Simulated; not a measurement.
# FeO3La, PBE with spin-orbit coupling: a self-consistent calculation at fixed positions

Program: an electronic-structure code (development build), plane waves with its own PAW datasets. The cell matches entry 1542144 of the Crystallography Open Database, at 1.012 times its volume per atom.

## Input

Lengths are in Å, energies in eV and positions fractional. Keys for the starting density, mixing and convergence are left out.

```yaml
crystal:
  lattice:
    - [3.906182, 0.0, 0.0]
    - [0.0, 3.906182, 0.0]
    - [0.0, 0.0, 3.906182]
  atoms:
    - { symbol: Fe, position: [0.5, 0.5, 0.5], spin: 4, spin_axis: [0.0, 0.0, 1.0] }
    - { symbol: O, position: [0.5, 0.5, 0.0] }
    - { symbol: O, position: [0.0, 0.5, 0.5] }
    - { symbol: O, position: [0.5, 0.0, 0.5] }
    - { symbol: La, position: [0.0, 0.0, 0.0] }
kpoints:
  mp_grid: { grid: [5, 5, 5], shift: [0.5, 0.5, 0.5] }
magnetization:
  noncollinear: true
  spin_orbit: true
scf:
  occupations: { method: methfessel_paxton, width: 0.1161 }
hamiltonian:
  pseudopotentials: { kind: paw_fr }
  xc: pbe
basis:
  ecutwfc: 420
```

## Result

- Free energy: -12442.7154 eV per cell, -2488.5431 eV per atom (its zero depends on the PAW datasets)
- Energy extrapolated to zero smearing: -12442.7134 eV per cell
- Valence electrons: 45
- k-points at the start of the run: 18
- Spin: spinor wavefunctions
- Total spin moment of the cell: about (0.0, 0.0, 3.1) μB

Electrons near each atom are the smooth valence density's integral over a sphere (radii in Å: Fe 1.40, O 0.95, La 1.40). The spheres may overlap, only waves up to 11 Å⁻¹ are summed, and the values aren't ionic charges. The spin moments are the program's own, under a smooth weight round each atom that overlaps its neighbours', so an atom can show some of a neighbour's spin and they needn't add up to the total.

| Atom | Electrons | Spin moment (x, y, z), μB |
|---|---|---|
| Fe 1 | 16.56 | 0.00, 0.00, 2.66 |
| O 2 | 5.68 | 0.00, 0.00, 0.32 |
| O 3 | 5.68 | 0.00, 0.00, 0.31 |
| O 4 | 5.68 | 0.00, 0.00, 0.31 |
| La 5 | 8.08 | 0.00, 0.00, 0.00 |

Long-wave Fourier components of the smooth valence density, as the integral over the cell of the density times exp(-iG·r), in electrons:

| h k l | d, Å | Re | Im |
|---|---|---|---|
| 0 0 1 | 3.906 | -12.1 | 0.00 |
| 0 1 0 | 3.906 | -12.1 | 0.00 |
| 1 0 0 | 3.906 | -12.1 | 0.00 |
| 0 1 1 | 2.762 | 9.94 | 0.00 |
| 0 1 -1 | 2.762 | 9.94 | 0.00 |
| 1 0 1 | 2.762 | 9.94 | 0.00 |
| 1 0 -1 | 2.762 | 9.94 | 0.00 |
| 1 1 0 | 2.762 | 9.94 | 0.00 |
| 1 -1 0 | 2.762 | 9.94 | 0.00 |
| 1 1 1 | 2.255 | 3.38 | 0.00 |
| 1 1 -1 | 2.255 | 3.38 | 0.00 |
| 1 -1 1 | 2.255 | 3.38 | 0.00 |
| 1 -1 -1 | 2.255 | 3.38 | 0.00 |
| 0 0 2 | 1.953 | 18.2 | 0.00 |

This state isn't known to be the ground state.
